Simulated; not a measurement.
# Sm2Ir4Si4, r2SCAN: a self-consistent calculation at fixed positions

Program: an electronic-structure code (development build), plane waves with its own PAW datasets. The cell is a known structure type with other elements put in, at an estimated volume. It was generated, and needn't be a real material.

## Input

Lengths are in Å, energies in eV and positions fractional. Keys for the starting density, mixing and convergence are left out.

```yaml
crystal:
  lattice:
    - [2.00389849, 6.01169645, -4.9847971]
    - [4.00779796, 0.0, 0.0]
    - [-2.00389849, 2.00389948, 4.9847971]
  atoms:
    - { symbol: Sm, position: [0.0, 0.0, 0.0] }
    - { symbol: Sm, position: [0.5, 0.0, 0.5] }
    - { symbol: Ir, position: [0.125, 0.25, 0.625] }
    - { symbol: Ir, position: [0.625, 0.25, 0.125] }
    - { symbol: Ir, position: [0.375, 0.75, 0.875] }
    - { symbol: Ir, position: [0.875, 0.75, 0.375] }
    - { symbol: Si, position: [0.3121, 0.3758, 0.0637] }
    - { symbol: Si, position: [0.8121, 0.3758, 0.5637] }
    - { symbol: Si, position: [0.1879, 0.6242, 0.4363] }
    - { symbol: Si, position: [0.6879, 0.6242, 0.9363] }
kpoints:
  mp_grid: { grid: [3, 5, 4], shift: [0.0, 0.0, 0.0] }
magnetization:
  spin_polarized: true
scf:
  occupations: { method: gaussian, width: 0.0641 }
hamiltonian:
  pseudopotentials: { kind: paw }
  xc: r2scan
basis:
  ecutwfc: 500
```

## Result

- Free energy: -66878.1897 eV per cell, -6687.8190 eV per atom (its zero depends on the PAW datasets)
- Energy extrapolated to zero smearing: -66878.1865 eV per cell
- Valence electrons: 116
- k-points at the start of the run: 31
- Spin: collinear
- Total spin moment of the cell: about 11.3 μB

Electrons near each atom are the smooth valence density's integral over a sphere (radii in Å: Sm 1.40, Ir 1.40, Si 1.40). The spheres may overlap, only waves up to 11 Å⁻¹ are summed, and the values aren't ionic charges. The spin moments are the program's own, from other spheres that don't overlap.

| Atom | Electrons | Spin moment, μB |
|---|---|---|
| Sm 1 | 13.81 | 5.45 |
| Sm 2 | 13.81 | 5.45 |
| Ir 3 | 16.45 | -0.01 |
| Ir 4 | 16.45 | -0.01 |
| Ir 5 | 16.45 | -0.01 |
| Ir 6 | 16.45 | -0.01 |
| Si 7 | 4.21 | -0.01 |
| Si 8 | 4.21 | -0.01 |
| Si 9 | 4.21 | -0.01 |
| Si 10 | 4.21 | -0.01 |

Long-wave Fourier components of the smooth valence density, as its integral over the cell times exp(-iG·r), in electrons:

| h k l | d, Å | Re | Im |
|---|---|---|---|
| 1 0 -1 | 4.985 | -30.7 | 0.00 |
| 1 0 1 | 3.719 | 15.9 | 0.00 |
| 0 1 0 | 3.719 | 15.9 | 0.00 |
| 1 1 -1 | 3.719 | 15.9 | 0.00 |
| 2 0 0 | 3.719 | 15.9 | 0.00 |
| 2 1 0 | 2.834 | -17.7 | 0.00 |
| 1 -1 1 | 2.834 | -17.7 | 0.00 |
| 0 0 2 | 2.558 | 16.4 | 0.00 |
| 1 -1 -1 | 2.558 | 16.4 | 0.00 |
| 2 1 -2 | 2.558 | 16.4 | 0.00 |
| 3 0 -1 | 2.558 | 16.4 | 0.00 |
| 2 0 -2 | 2.492 | 43.8 | 0.00 |
| 0 1 -2 | 2.464 | 45.6 | 0.00 |
| 1 1 1 | 2.464 | 45.6 | 0.00 |

This state isn't known to be the ground state. An open f shell has many self-consistent states, and a run often ends in a higher one.
